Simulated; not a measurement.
# Cu2ZnSnS4, r2SCAN +U: a self-consistent calculation at fixed positions

Program: an electronic-structure code (development build), plane waves with its own PAW datasets. The cell is strained, with displaced atoms. It was generated, and needn't be a real material.

## Input

Lengths are in Å, energies in eV and positions fractional. Keys for the starting density, mixing and convergence are left out.

```yaml
crystal:
  lattice:
    - [-0.175757, 5.436967, 0.090285]
    - [5.799124, -0.175757, 0.04267]
    - [2.769088, 2.540476, -5.504706]
  atoms:
    - { symbol: Cu, position: [0.000731, 0.978092, 0.029222] }
    - { symbol: Cu, position: [0.738875, 0.245638, 0.511235] }
    - { symbol: Zn, position: [0.246055, 0.731888, 0.502209] }
    - { symbol: Sn, position: [0.508091, 0.509311, 0.991011] }
    - { symbol: S, position: [0.384983, 0.886722, 0.743857] }
    - { symbol: S, position: [0.112965, 0.119001, 0.24273] }
    - { symbol: S, position: [0.90221, 0.362206, 0.743647] }
    - { symbol: S, position: [0.654653, 0.628112, 0.259775] }
kpoints:
  mp_grid: { grid: [4, 4, 3], shift: [0.0, 0.0, 0.5] }
magnetization:
  spin_polarized: true
scf:
  occupations: { method: fermi_dirac, width: 0.0393 }
hamiltonian:
  pseudopotentials: { kind: paw }
  xc: r2scan
  hubbard:
    projectors: all-electron-ortho-atomic
    sites: [{ species: Cu, l: d, u_eff: 4.89 }]
total_charge: 1
basis:
  ecutwfc: 500
```

## Result

- Free energy: -26258.8742 eV per cell, -3282.3593 eV per atom (its zero depends on the PAW datasets)
- Energy extrapolated to zero smearing: -26258.8609 eV per cell
- Valence electrons: 87
- k-points at the start of the run: 26
- Spin: collinear, with every site's spin moment under 0.01 μB

Electrons near each atom are the smooth valence density's integral over a sphere (radii in Å: Cu 1.40, Zn 1.40, Sn 1.40, S 1.32). The spheres may overlap, only waves up to 11 Å⁻¹ are summed, and the values aren't ionic charges.

| Atom | Electrons |
|---|---|
| Cu 1 | 18.64 |
| Cu 2 | 18.47 |
| Zn 3 | 11.11 |
| Sn 4 | 12.07 |
| S 5 | 5.29 |
| S 6 | 5.31 |
| S 7 | 5.24 |
| S 8 | 5.31 |

Long-wave Fourier components of the smooth valence density, as its integral over the cell times exp(-iG·r), in electrons:

| h k l | d, Å | Re | Im |
|---|---|---|---|
| 0 0 1 | 5.568 | 0.21 | -1.16 |
| 0 1 0 | 5.172 | 5.91 | -4.21 |
| 0 1 1 | 5.103 | 8.81 | 6.09 |
| 1 0 0 | 4.944 | 6.34 | 7.65 |
| 1 0 1 | 4.815 | 7.14 | -10.9 |
| 1 -1 0 | 4.090 | 0.21 | -1.64 |
| 1 1 1 | 3.841 | 0.31 | -3.07 |
| 1 -1 -1 | 3.318 | 49.1 | 13.3 |
| 1 -1 1 | 3.275 | 45.8 | -17.4 |
| 1 1 0 | 3.214 | 45.9 | -7.74 |
| 0 1 -1 | 3.149 | 5.33 | 11.6 |
| 1 0 -1 | 3.113 | 7.57 | -2.47 |
| 1 1 2 | 3.111 | 46.5 | 7.67 |
| 0 1 2 | 3.102 | 2.93 | -10.3 |

This state isn't known to be the ground state.
